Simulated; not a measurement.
# Au6As2S8, PBE: a self-consistent calculation at fixed positions

Program: an electronic-structure code (development build), plane waves with its own PAW datasets. The cell is a known structure type with other elements put in, at an estimated volume. It was generated, and needn't be a real material.

## Input

Lengths are in Å, energies in eV and positions fractional. Keys for the starting density, mixing and convergence are left out.

```yaml
crystal:
  lattice:
    - [7.608766, 0.0, 0.0]
    - [0.0, 6.610897, 0.0]
    - [0.0, 0.0, 6.314784]
  atoms:
    - { symbol: Au, position: [0.0, 0.1546, 0.4996] }
    - { symbol: Au, position: [0.5, 0.8454, 0.9996] }
    - { symbol: Au, position: [0.248, 0.3259, 0.0077] }
    - { symbol: Au, position: [0.252, 0.6741, 0.5077] }
    - { symbol: Au, position: [0.752, 0.3259, 0.0077] }
    - { symbol: Au, position: [0.748, 0.6741, 0.5077] }
    - { symbol: As, position: [0.0, 0.8279, 0.0] }
    - { symbol: As, position: [0.5, 0.1721, 0.5] }
    - { symbol: S, position: [0.0, 0.8234, 0.3592] }
    - { symbol: S, position: [0.5, 0.1766, 0.8592] }
    - { symbol: S, position: [0.0, 0.1496, 0.875] }
    - { symbol: S, position: [0.5, 0.8504, 0.375] }
    - { symbol: S, position: [0.2557, 0.3348, 0.3795] }
    - { symbol: S, position: [0.2443, 0.6652, 0.8795] }
    - { symbol: S, position: [0.7443, 0.3348, 0.3795] }
    - { symbol: S, position: [0.7557, 0.6652, 0.8795] }
kpoints:
  mp_grid: { grid: [3, 3, 3], shift: [0.0, 0.0, 0.5] }
magnetization:
  spin_polarized: false
scf:
  occupations: { method: fermi_dirac }
  lower_state_search: "off"
hamiltonian:
  pseudopotentials: { kind: paw }
  xc: pbe
basis:
  ecutwfc: 420
```

## Result

- Free energy: -95821.0868 eV per cell, -5988.8179 eV per atom (its zero depends on the PAW datasets)
- Energy extrapolated to zero smearing: -95821.0184 eV per cell
- Valence electrons: 192
- k-points at the start of the run: 8
- Spin: not polarised

Electrons near each atom are the smooth valence density's integral over a sphere (radii in Å: Au 1.40, As 1.40, S 1.32). The spheres may overlap, only waves up to 11 Å⁻¹ are summed, and the values aren't ionic charges.

| Atom | Electrons |
|---|---|
| Au 1 | 18.06 |
| Au 2 | 18.06 |
| Au 3 | 18.11 |
| Au 4 | 18.11 |
| Au 5 | 18.11 |
| Au 6 | 18.11 |
| As 7 | 14.31 |
| As 8 | 14.31 |
| S 9 | 5.65 |
| S 10 | 5.65 |
| S 11 | 5.61 |
| S 12 | 5.61 |
| S 13 | 5.59 |
| S 14 | 5.59 |
| S 15 | 5.59 |
| S 16 | 5.59 |

Long-wave Fourier components of the smooth valence density, as its integral over the cell times exp(-iG·r), in electrons:

| h k l | d, Å | Re | Im |
|---|---|---|---|
| 0 1 0 | 6.611 | 0.85 | 0.00 |
| 1 1 0 | 4.990 | 0.00 | -3.21 |
| 1 -1 0 | 4.990 | 0.00 | 3.21 |
| 1 0 1 | 4.859 | -4.38 | -0.27 |
| 1 0 -1 | 4.859 | -4.38 | 0.27 |
| 0 1 1 | 4.566 | -1.98 | -6.38 |
| 0 1 -1 | 4.566 | 1.98 | -6.38 |
| 1 1 1 | 3.915 | -4.67 | 0.28 |
| 1 1 -1 | 3.915 | -4.67 | -0.28 |
| 1 -1 1 | 3.915 | -4.67 | 0.28 |
| 1 -1 -1 | 3.915 | -4.67 | -0.28 |
| 2 0 0 | 3.804 | -5.20 | 0.00 |
| 0 2 0 | 3.305 | -61.3 | 0.00 |
| 2 1 0 | 3.297 | 59.5 | 0.00 |

This state isn't known to be the ground state.
